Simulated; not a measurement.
# Zn2Se2N4H8, PBE: a self-consistent calculation at fixed positions

Program: an electronic-structure code (development build), plane waves with its own PAW datasets. The cell is a known structure type with other elements put in, then strained and with its atoms displaced. It was generated, and needn't be a real material.

## Input

Lengths are in Å, energies in eV and positions fractional. Keys for the starting density, mixing and convergence are left out.

```yaml
crystal:
  lattice:
    - [4.051619, -0.027236, 0.048624]
    - [-0.044547, 6.865346, -0.030504]
    - [-1.004515, -0.024558, 6.966042]
  atoms:
    - { symbol: Zn, position: [0.742282, 0.959317, 0.544044] }
    - { symbol: Zn, position: [0.248235, 0.452351, 0.444953] }
    - { symbol: Se, position: [0.770079, 0.335415, 0.620922] }
    - { symbol: Se, position: [0.222424, 0.830982, 0.375565] }
    - { symbol: "N", position: [0.826049, 0.843635, 0.812781] }
    - { symbol: "N", position: [0.173645, 0.335137, 0.174005] }
    - { symbol: H, position: [0.823694, 0.696709, 0.800472] }
    - { symbol: H, position: [0.177664, 0.20824, 0.197445] }
    - { symbol: H, position: [0.062247, 0.862633, 0.87973] }
    - { symbol: H, position: [0.951482, 0.366966, 0.114601] }
    - { symbol: "N", position: [0.620115, 0.901874, 0.933108] }
    - { symbol: "N", position: [0.390285, 0.4004, 0.066658] }
    - { symbol: H, position: [0.582572, 0.03229, 0.902794] }
    - { symbol: H, position: [0.40844, 0.553214, 0.07919] }
    - { symbol: H, position: [0.760216, 0.876935, 0.050971] }
    - { symbol: H, position: [0.237472, 0.378091, 0.929506] }
kpoints:
  mp_grid: { grid: [5, 3, 3], shift: [0.0, 0.5, 0.0] }
magnetization:
  spin_polarized: false
scf:
  occupations: { method: fermi_dirac }
  lower_state_search: "off"
hamiltonian:
  pseudopotentials: { kind: paw }
  xc: pbe
basis:
  ecutwfc: 420
```

## Result

- Free energy: -19240.7247 eV per cell, -1202.5453 eV per atom (its zero depends on the PAW datasets)
- Energy extrapolated to zero smearing: -19240.7247 eV per cell
- Valence electrons: 84
- k-points at the start of the run: 23
- Spin: not polarised

Electrons near each atom are the smooth valence density's integral over a sphere (radii in Å: Zn 1.40, Se 1.40, N 1.02, H 0.66). The spheres may overlap, only waves up to 11 Å⁻¹ are summed, and the values aren't ionic charges.

| Atom | Electrons |
|---|---|
| Zn 1 | 11.31 |
| Zn 2 | 11.30 |
| Se 3 | 15.05 |
| Se 4 | 15.05 |
| N 5 | 5.78 |
| N 6 | 6.00 |
| H 7 | 0.98 |
| H 8 | 1.25 |
| H 9 | 0.98 |
| H 10 | 1.07 |
| N 11 | 5.88 |
| N 12 | 5.68 |
| H 13 | 1.15 |
| H 14 | 0.91 |
| H 15 | 1.09 |
| H 16 | 0.87 |

Long-wave Fourier components of the smooth valence density, as its integral over the cell times exp(-iG·r), in electrons:

| h k l | d, Å | Re | Im |
|---|---|---|---|
| 0 0 1 | 6.977 | -25.0 | -0.58 |
| 0 1 0 | 6.865 | -0.04 | -0.30 |
| 0 1 -1 | 4.915 | -4.71 | -3.97 |
| 0 1 1 | 4.872 | 4.53 | 4.22 |
| 1 0 0 | 4.017 | 1.84 | 0.20 |
| 1 0 -1 | 3.697 | 25.5 | -0.03 |
| 0 0 2 | 3.489 | 16.2 | 0.81 |
| 1 -1 0 | 3.489 | -5.90 | 13.7 |
| 1 1 0 | 3.446 | 5.48 | 14.3 |
| 0 2 0 | 3.432 | 2.41 | 45.1 |
| 1 0 1 | 3.299 | -35.4 | -1.03 |
| 1 -1 -1 | 3.266 | 14.5 | -0.07 |
| 1 1 -1 | 3.243 | -14.5 | -0.71 |
| 0 1 -2 | 3.121 | 25.0 | -10.3 |

This state isn't known to be the ground state.
